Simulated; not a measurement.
# Tb2S4Rb2, r2SCAN: a self-consistent calculation at fixed positions

Program: an electronic-structure code (development build), plane waves with its own PAW datasets. The cell is a slab in vacuum. It was generated, and needn't be a real material.

## Input

Lengths are in Å, energies in eV and positions fractional. Keys for the starting density, mixing and convergence are left out.

```yaml
crystal:
  lattice:
    - [4.11774, 0.0, 0.0]
    - [2.073978, 3.545128, 0.0]
    - [0.0, 0.0, 27.108208]
  atoms:
    - { symbol: Tb, position: [0.733506, 0.865113, 0.260385], spin: 6.0 }
    - { symbol: Tb, position: [0.148785, 0.999895, 0.535916], spin: 6.0 }
    - { symbol: S, position: [0.904867, 0.735633, 0.033568] }
    - { symbol: S, position: [0.23944, 0.067747, 0.313526] }
    - { symbol: S, position: [0.38804, 0.517568, 0.216386] }
    - { symbol: S, position: [0.708532, 0.819303, 0.488652] }
    - { symbol: Rb, position: [0.181576, 0.189245, 0.106904] }
    - { symbol: Rb, position: [0.446384, 0.537811, 0.405342] }
kpoints:
  mp_grid: { grid: [5, 5, 1], shift: [0.5, 0.5, 0.0] }
magnetization:
  spin_polarized: true
scf:
  occupations: { method: fermi_dirac }
hamiltonian:
  pseudopotentials: { kind: paw }
  xc: r2scan
basis:
  ecutwfc: 500
```

## Result

- Free energy: -30101.9289 eV per cell, -3762.7411 eV per atom (its zero depends on the PAW datasets)
- Energy extrapolated to zero smearing: -30101.8601 eV per cell
- Valence electrons: 80
- k-points at the start of the run: 13
- Spin: collinear
- Total spin moment of the cell: about 11.5 μB

Electrons near each atom are the smooth valence density's integral over a sphere (radii in Å: Tb 1.40, S 1.32, Rb 1.40). The spheres may overlap, only waves up to 11 Å⁻¹ are summed, and the values aren't ionic charges. The spin moments are the program's own, from other spheres that don't overlap.

| Atom | Electrons | Spin moment, μB |
|---|---|---|
| Tb 1 | 16.90 | 5.93 |
| Tb 2 | 16.81 | 5.79 |
| S 3 | 4.96 | -0.97 |
| S 4 | 5.54 | 0.01 |
| S 5 | 5.47 | 0.00 |
| S 6 | 5.53 | -0.01 |
| Rb 7 | 7.50 | -0.03 |
| Rb 8 | 7.49 | 0.00 |

Long-wave Fourier components of the smooth valence density, as the integral over the cell of the density times exp(-iG·r), in electrons:

| h k l | d, Å | Re | Im |
|---|---|---|---|
| 0 0 1 | 27.108 | -21.1 | -38.1 |
| 0 0 2 | 13.554 | 5.10 | -5.69 |
| 0 0 3 | 9.036 | -11.1 | 15.4 |
| 0 0 4 | 6.777 | 26.4 | -19.3 |
| 0 0 5 | 5.422 | -14.2 | -6.42 |
| 0 0 6 | 4.518 | -12.5 | -10.0 |
| 0 0 7 | 3.873 | 3.19 | 27.2 |
| 1 1 0 | 3.567 | -5.15 | -4.13 |
| 1 0 0 | 3.554 | 2.88 | -4.44 |
| 0 1 0 | 3.545 | 19.2 | 11.6 |
| 1 1 1 | 3.537 | -3.99 | 20.3 |
| 1 1 -1 | 3.537 | -18.4 | -0.71 |
| 1 0 1 | 3.524 | 7.75 | 12.7 |
| 1 0 -1 | 3.524 | -5.24 | 0.16 |

This state isn't known to be the ground state. An open f shell has many self-consistent states, and a run often ends in a higher one.
